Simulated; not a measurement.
# Re2O6Tl2, LDA +U: a self-consistent calculation at fixed positions

Program: an electronic-structure code (development build), plane waves with its own PAW datasets. The cell is a known structure type with other elements put in, at an estimated volume. It was generated, and needn't be a real material.

## Input

Lengths are in Å, energies in eV and positions fractional. Keys for the starting density, mixing and convergence are left out.

```yaml
crystal:
  lattice:
    - [0.0, 4.01328611, 4.01328611]
    - [4.01328611, 0.0, 4.01328611]
    - [4.01328611, 4.01328611, 0.0]
  atoms:
    - { symbol: Re, position: [0.0, 0.0, 0.0], spin: 2.0 }
    - { symbol: Re, position: [0.5, 0.5, 0.5], spin: 2.0 }
    - { symbol: O, position: [0.75, 0.25, 0.25] }
    - { symbol: O, position: [0.25, 0.75, 0.75] }
    - { symbol: O, position: [0.25, 0.75, 0.25] }
    - { symbol: O, position: [0.75, 0.25, 0.75] }
    - { symbol: O, position: [0.25, 0.25, 0.75] }
    - { symbol: O, position: [0.75, 0.75, 0.25] }
    - { symbol: Tl, position: [0.25, 0.25, 0.25] }
    - { symbol: Tl, position: [0.75, 0.75, 0.75] }
kpoints:
  mp_grid: { grid: [4, 4, 4], shift: [0.0, 0.0, 0.0] }
magnetization:
  spin_polarized: true
scf:
  occupations: { method: fermi_dirac, width: 0.0431 }
hamiltonian:
  pseudopotentials: { kind: paw }
  xc: lda
  hubbard:
    projectors: all-electron-ortho-atomic
    sites: [{ species: Re, l: d, u_eff: 3.1 }]
basis:
  ecutwfc: 420
```

## Result

- Free energy: -46830.0950 eV per cell, -4683.0095 eV per atom (its zero depends on the PAW datasets)
- Energy extrapolated to zero smearing: -46830.0898 eV per cell
- Valence electrons: 92
- k-points at the start of the run: 36 (the crystal's symmetry wasn't imposed)
- Spin: collinear
- Total spin moment of the cell: about 0.0 μB

Electrons near each atom are the smooth valence density's integral over a sphere (radii in Å: Re 1.40, O 0.95, Tl 1.40). The spheres may overlap, only waves up to 11 Å⁻¹ are summed, and the values aren't ionic charges. The spin moments are the program's own, from other spheres that don't overlap.

| Atom | Electrons | Spin moment, μB |
|---|---|---|
| Re 1 | 14.01 | -0.62 |
| Re 2 | 14.01 | 0.62 |
| O 3 | 5.66 | 0.00 |
| O 4 | 5.66 | 0.00 |
| O 5 | 5.66 | 0.00 |
| O 6 | 5.66 | 0.00 |
| O 7 | 5.66 | 0.00 |
| O 8 | 5.66 | 0.00 |
| Tl 9 | 11.24 | 0.00 |
| Tl 10 | 11.24 | 0.00 |

Long-wave Fourier components of the smooth valence density, as its integral over the cell times exp(-iG·r), in electrons:

| h k l | d, Å | Re | Im |
|---|---|---|---|
| 0 1 1 | 4.013 | 12.8 | 0.00 |
| 1 0 1 | 4.013 | 12.8 | 0.00 |
| 1 1 0 | 4.013 | 12.8 | 0.00 |
| 0 1 -1 | 2.838 | 19.6 | 0.00 |
| 1 0 -1 | 2.838 | 19.6 | 0.00 |
| 1 1 2 | 2.838 | 19.6 | 0.00 |
| 1 2 1 | 2.838 | 19.6 | 0.00 |
| 1 -1 0 | 2.838 | 19.6 | 0.00 |
| 2 1 1 | 2.838 | 19.6 | 0.00 |
| 0 0 2 | 2.317 | -19.6 | 0.00 |
| 0 2 0 | 2.317 | -19.6 | 0.00 |
| 2 0 0 | 2.317 | -19.6 | 0.00 |
| 2 2 2 | 2.317 | -19.6 | 0.00 |
| 0 2 2 | 2.007 | 34.8 | 0.00 |

This state isn't known to be the ground state.
